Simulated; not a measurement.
# NdBe2Ge2, a composed functional: a self-consistent calculation at fixed positions

Program: an electronic-structure code (development build), plane waves with its own PAW datasets. The cell is a known structure type with other elements put in, at an estimated volume. It was generated, and needn't be a real material.

## Input

Lengths are in Å, energies in eV and positions fractional. Keys for the starting density, mixing and convergence are left out.

```yaml
crystal:
  lattice:
    - [0.0, 3.933758, 0.0]
    - [3.933758, 0.0, 0.0]
    - [1.966879, 1.966879, -5.174397]
  atoms:
    - { symbol: Nd, position: [0.0, 0.0, 0.0] }
    - { symbol: Be, position: [0.75, 0.25, 0.5] }
    - { symbol: Be, position: [0.25, 0.75, 0.5] }
    - { symbol: Ge, position: [0.378, 0.378, 0.244] }
    - { symbol: Ge, position: [0.622, 0.622, 0.756] }
kpoints:
  mp_grid: { grid: [5, 5, 4], shift: [0.0, 0.0, 0.5] }
magnetization:
  spin_polarized: false
scf:
  occupations: { method: fermi_dirac }
  lower_state_search: "off"
hamiltonian:
  pseudopotentials: { kind: paw }
  xc: { exchange: b88, correlation: lyp }
basis:
  ecutwfc: 420
```

## Result

- Free energy: -16146.9013 eV per cell, -3229.3803 eV per atom (its zero depends on the PAW datasets)
- Energy extrapolated to zero smearing: -16146.6425 eV per cell
- Valence electrons: 46
- k-points at the start of the run: 30
- Spin: not polarised

Electrons near each atom are the smooth valence density's integral over a sphere (radii in Å: Nd 1.40, Be 1.31, Ge 1.40). The spheres may overlap, only waves up to 11 Å⁻¹ are summed, and the values aren't ionic charges.

| Atom | Electrons |
|---|---|
| Nd 1 | 11.66 |
| Be 2 | 1.92 |
| Be 3 | 1.92 |
| Ge 4 | 13.32 |
| Ge 5 | 13.32 |

Long-wave Fourier components of the smooth valence density, as its integral over the cell times exp(-iG·r), in electrons:

| h k l | d, Å | Re | Im |
|---|---|---|---|
| 0 0 1 | 5.174 | 8.76 | 0.00 |
| 0 1 0 | 3.677 | -7.36 | 0.00 |
| 0 1 1 | 3.677 | -7.36 | 0.00 |
| 1 0 0 | 3.677 | -7.36 | 0.00 |
| 1 0 1 | 3.677 | -7.36 | 0.00 |
| 1 1 1 | 2.782 | 23.5 | 0.00 |
| 1 -1 0 | 2.782 | 23.5 | 0.00 |
| 0 1 2 | 2.594 | 17.2 | 0.00 |
| 0 1 -1 | 2.594 | 17.2 | 0.00 |
| 1 0 2 | 2.594 | 17.2 | 0.00 |
| 1 0 -1 | 2.594 | 17.2 | 0.00 |
| 0 0 2 | 2.587 | -11.8 | 0.00 |
| 1 1 0 | 2.450 | 6.03 | 0.00 |
| 1 1 2 | 2.450 | 6.03 | 0.00 |

This state isn't known to be the ground state.
